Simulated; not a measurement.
# Se2O6Pb2, PBE: a self-consistent calculation at fixed positions

Program: an electronic-structure code (development build), plane waves with its own PAW datasets. The cell is a slab in vacuum. It was generated, and needn't be a real material.

## Input

Lengths are in Å, energies in eV and positions fractional. Keys for the starting density, mixing and convergence are left out.

```yaml
crystal:
  lattice:
    - [4.414233, 0.0, 0.0]
    - [1.819223, 6.316027, 0.0]
    - [0.0, 0.0, 20.80533909]
  atoms:
    - { symbol: Se, position: [0.586425, 0.332651, 0.40016669] }
    - { symbol: Se, position: [0.436695, 0.661078, 0.52987802] }
    - { symbol: O, position: [0.317949, 0.824946, 0.47344484] }
    - { symbol: O, position: [0.704008, 0.168892, 0.60047983] }
    - { symbol: O, position: [0.713726, 0.173678, 0.45593596] }
    - { symbol: O, position: [0.326224, 0.818383, 0.5856366] }
    - { symbol: Pb, position: [0.141723, 0.205453, 0.5311831] }
    - { symbol: Pb, position: [0.857153, 0.801193, 0.39958636] }
    - { symbol: O, position: [0.822472, 0.621466, 0.53148998] }
    - { symbol: O, position: [0.179361, 0.371727, 0.39952017] }
kpoints:
  mp_grid: { grid: [4, 3, 1], shift: [0.0, 0.5, 0.0] }
magnetization:
  spin_polarized: false
scf:
  occupations: { method: fermi_dirac }
hamiltonian:
  pseudopotentials: { kind: paw }
  xc: pbe
basis:
  ecutwfc: 420
```

## Result

- Free energy: -38143.2320 eV per cell, -3814.3232 eV per atom (its zero depends on the PAW datasets)
- Energy extrapolated to zero smearing: -38143.0630 eV per cell
- Valence electrons: 96
- k-points at the start of the run: 7
- Spin: not polarised

Electrons near each atom are the smooth valence density's integral over a sphere (radii in Å: Se 1.40, O 0.95, Pb 1.40). The spheres may overlap, only waves up to 11 Å⁻¹ are summed, and the values aren't ionic charges.

| Atom | Electrons |
|---|---|
| Se 1 | 16.57 |
| Se 2 | 18.20 |
| O 3 | 5.88 |
| O 4 | 5.26 |
| O 5 | 5.90 |
| O 6 | 5.88 |
| Pb 7 | 11.73 |
| Pb 8 | 11.70 |
| O 9 | 5.75 |
| O 10 | 5.64 |

Long-wave Fourier components of the smooth valence density, as its integral over the cell times exp(-iG·r), in electrons:

| h k l | d, Å | Re | Im |
|---|---|---|---|
| 0 0 1 | 20.805 | -85.2 | -9.92 |
| 0 0 2 | 10.403 | 57.3 | 13.8 |
| 0 0 3 | 6.935 | -23.7 | -8.89 |
| 0 1 0 | 6.316 | -5.47 | -0.52 |
| 0 1 1 | 6.044 | 0.45 | 3.67 |
| 0 1 -1 | 6.044 | 9.37 | -5.35 |
| 0 1 2 | 5.399 | 4.42 | -2.08 |
| 0 1 -2 | 5.399 | -11.4 | 10.7 |
| 0 0 4 | 5.201 | -3.66 | -2.67 |
| 0 1 3 | 4.670 | -7.75 | -4.02 |
| 0 1 -3 | 4.670 | 11.2 | -12.4 |
| 1 0 0 | 4.242 | -13.0 | 2.44 |
| 0 0 5 | 4.161 | 17.1 | 15.9 |
| 1 0 1 | 4.156 | 18.7 | -0.80 |

This state isn't known to be the ground state.
